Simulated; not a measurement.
# Co2Cl2S2H2, r2SCAN: a self-consistent calculation at fixed positions

Program: an electronic-structure code (development build), plane waves with its own PAW datasets. The cell is a known structure type with other elements put in, at an estimated volume. It was generated, and needn't be a real material.

## Input

Lengths are in Å, energies in eV and positions fractional. Keys for the starting density, mixing and convergence are left out.

```yaml
crystal:
  lattice:
    - [1.83434782, 3.17718066, 0.0]
    - [-1.83434782, 3.17718066, 0.0]
    - [0.0, 0.0, 10.29439897]
  atoms:
    - { symbol: Co, position: [0.3333, 0.3334, 0.0] }
    - { symbol: Co, position: [0.6666, 0.6667, 0.5] }
    - { symbol: Cl, position: [0.3333, 0.3334, 0.337] }
    - { symbol: Cl, position: [0.6666, 0.6667, 0.837] }
    - { symbol: S, position: [0.0, 0.0, 0.1] }
    - { symbol: S, position: [0.0, 0.0, 0.6] }
    - { symbol: H, position: [0.0, 0.0, 0.0] }
    - { symbol: H, position: [0.0, 0.0, 0.5] }
kpoints:
  mp_grid: { grid: [6, 6, 2], shift: [0.0, 0.0, 0.5] }
magnetization:
  spin_polarized: true
scf:
  occupations: { method: gaussian, width: 0.0278 }
hamiltonian:
  pseudopotentials: { kind: paw }
  xc: r2scan
basis:
  ecutwfc: 500
```

## Result

- Free energy: -14270.7400 eV per cell, -1783.8425 eV per atom (its zero depends on the PAW datasets)
- Energy extrapolated to zero smearing: -14270.7400 eV per cell
- Valence electrons: 62
- k-points at the start of the run: 36 (the crystal's symmetry wasn't imposed)
- Spin: collinear
- Total spin moment of the cell: about 0.0 μB

Electrons near each atom are the smooth valence density's integral over a sphere (radii in Å: Co 1.39, Cl 1.28, S 1.32, H 0.66). The spheres may overlap, only waves up to 11 Å⁻¹ are summed, and the values aren't ionic charges. The spin moments are the program's own, from other spheres that don't overlap.

| Atom | Electrons | Spin moment, μB |
|---|---|---|
| Co 1 | 16.21 | 2.46 |
| Co 2 | 16.21 | -2.46 |
| Cl 3 | 6.20 | -0.11 |
| Cl 4 | 6.20 | 0.11 |
| S 5 | 5.97 | 0.01 |
| S 6 | 5.97 | -0.01 |
| H 7 | 1.19 | 0.01 |
| H 8 | 1.19 | -0.01 |

Long-wave Fourier components of the smooth valence density, as its integral over the cell times exp(-iG·r), in electrons:

| h k l | d, Å | Re | Im |
|---|---|---|---|
| 0 0 2 | 5.147 | 29.3 | 1.20 |
| 1 0 0 | 3.177 | -9.48 | 0.00 |
| 0 1 0 | 3.177 | -9.48 | 0.00 |
| 1 1 0 | 3.177 | -9.47 | 0.00 |
| 0 1 1 | 3.036 | -5.30 | -18.4 |
| 0 1 -1 | 3.036 | 5.29 | -18.4 |
| 1 0 1 | 3.036 | -5.29 | -18.4 |
| 1 0 -1 | 3.036 | 5.30 | -18.4 |
| 1 1 1 | 3.036 | 5.30 | 18.4 |
| 1 1 -1 | 3.036 | -5.30 | 18.4 |
| 0 1 2 | 2.704 | -7.72 | -6.72 |
| 0 1 -2 | 2.704 | -7.72 | 6.73 |
| 1 0 2 | 2.704 | -7.72 | -6.73 |
| 1 0 -2 | 2.704 | -7.72 | 6.72 |

This state isn't known to be the ground state.
